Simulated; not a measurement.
# In10Yb2Rh2, a composed functional: a self-consistent calculation at fixed positions

Program: an electronic-structure code (development build), plane waves with its own PAW datasets. The cell is a slab in vacuum. It was generated, and needn't be a real material.

## Input

Lengths are in Å, energies in eV and positions fractional. Keys for the starting density, mixing and convergence are left out.

```yaml
crystal:
  lattice:
    - [7.322958, 0.0, 0.0]
    - [-0.026028, 4.499349, 0.0]
    - [0.0, 0.0, 23.98752123]
  atoms:
    - { symbol: In, position: [0.004535, 0.504597, 0.35435091] }
    - { symbol: In, position: [0.002951, 0.518753, 0.53906661] }
    - { symbol: Yb, position: [0.002937, 0.970314, 0.44897216] }
    - { symbol: Yb, position: [0.008763, 0.022373, 0.64034062] }
    - { symbol: Rh, position: [0.488025, 0.004196, 0.4464923] }
    - { symbol: Rh, position: [0.488525, 0.957054, 0.64240646] }
    - { symbol: In, position: [0.312601, 0.541734, 0.4532447] }
    - { symbol: In, position: [0.305105, 0.513285, 0.64564909] }
    - { symbol: In, position: [0.311861, 0.976339, 0.36466119] }
    - { symbol: In, position: [0.321993, 0.004629, 0.54039201] }
    - { symbol: In, position: [0.689834, 0.485659, 0.4519193] }
    - { symbol: In, position: [0.721379, 0.505776, 0.64062752] }
    - { symbol: In, position: [0.732193, 0.992185, 0.35855989] }
    - { symbol: In, position: [0.696985, 0.991744, 0.5469082] }
kpoints:
  mp_grid: { grid: [3, 4, 1], shift: [0.0, 0.5, 0.0] }
magnetization:
  spin_polarized: false
scf:
  occupations: { method: fermi_dirac }
  lower_state_search: "off"
hamiltonian:
  pseudopotentials: { kind: paw }
  xc: { exchange: { slater: 0.37, rpw86: 0.63 }, correlation: pbesol }
efield:
  axis: 3
  dipole_correction: true
basis:
  ecutwfc: 420
```

## Result

- Free energy: -95868.0336 eV per cell, -6847.7167 eV per atom (its zero depends on the PAW datasets)
- Energy extrapolated to zero smearing: -95867.8560 eV per cell
- Valence electrons: 212
- k-points at the start of the run: 6
- Spin: not polarised

Electrons near each atom are the smooth valence density's integral over a sphere (radii in Å: In 1.40, Yb 1.40, Rh 1.40). The spheres may overlap, only waves up to 11 Å⁻¹ are summed, and the values aren't ionic charges.

| Atom | Electrons |
|---|---|
| In 1 | 11.45 |
| In 2 | 11.57 |
| Yb 3 | 22.21 |
| Yb 4 | 22.04 |
| Rh 5 | 16.71 |
| Rh 6 | 16.29 |
| In 7 | 11.78 |
| In 8 | 11.64 |
| In 9 | 11.66 |
| In 10 | 11.66 |
| In 11 | 11.64 |
| In 12 | 11.55 |
| In 13 | 11.50 |
| In 14 | 11.59 |

Long-wave Fourier components of the smooth valence density, as its integral over the cell times exp(-iG·r), in electrons:

| h k l | d, Å | Re | Im |
|---|---|---|---|
| 0 0 1 | 23.988 | -166 | 11.3 |
| 0 0 2 | 11.994 | 63.4 | -7.30 |
| 0 0 3 | 7.996 | 25.6 | -13.7 |
| 1 0 0 | 7.323 | 6.82 | -2.59 |
| 1 0 1 | 7.004 | -3.26 | -1.48 |
| 1 0 -1 | 7.004 | -5.91 | 5.84 |
| 1 0 2 | 6.250 | -0.60 | 1.33 |
| 1 0 -2 | 6.250 | -0.09 | -3.92 |
| 0 0 4 | 5.997 | -50.0 | 38.2 |
| 1 0 3 | 5.400 | 1.17 | 3.40 |
| 1 0 -3 | 5.400 | 6.99 | -2.08 |
| 0 0 5 | 4.798 | 15.7 | -48.9 |
| 1 0 4 | 4.640 | 1.74 | -8.23 |
| 1 0 -4 | 4.640 | -9.00 | 6.71 |

This state isn't known to be the ground state.
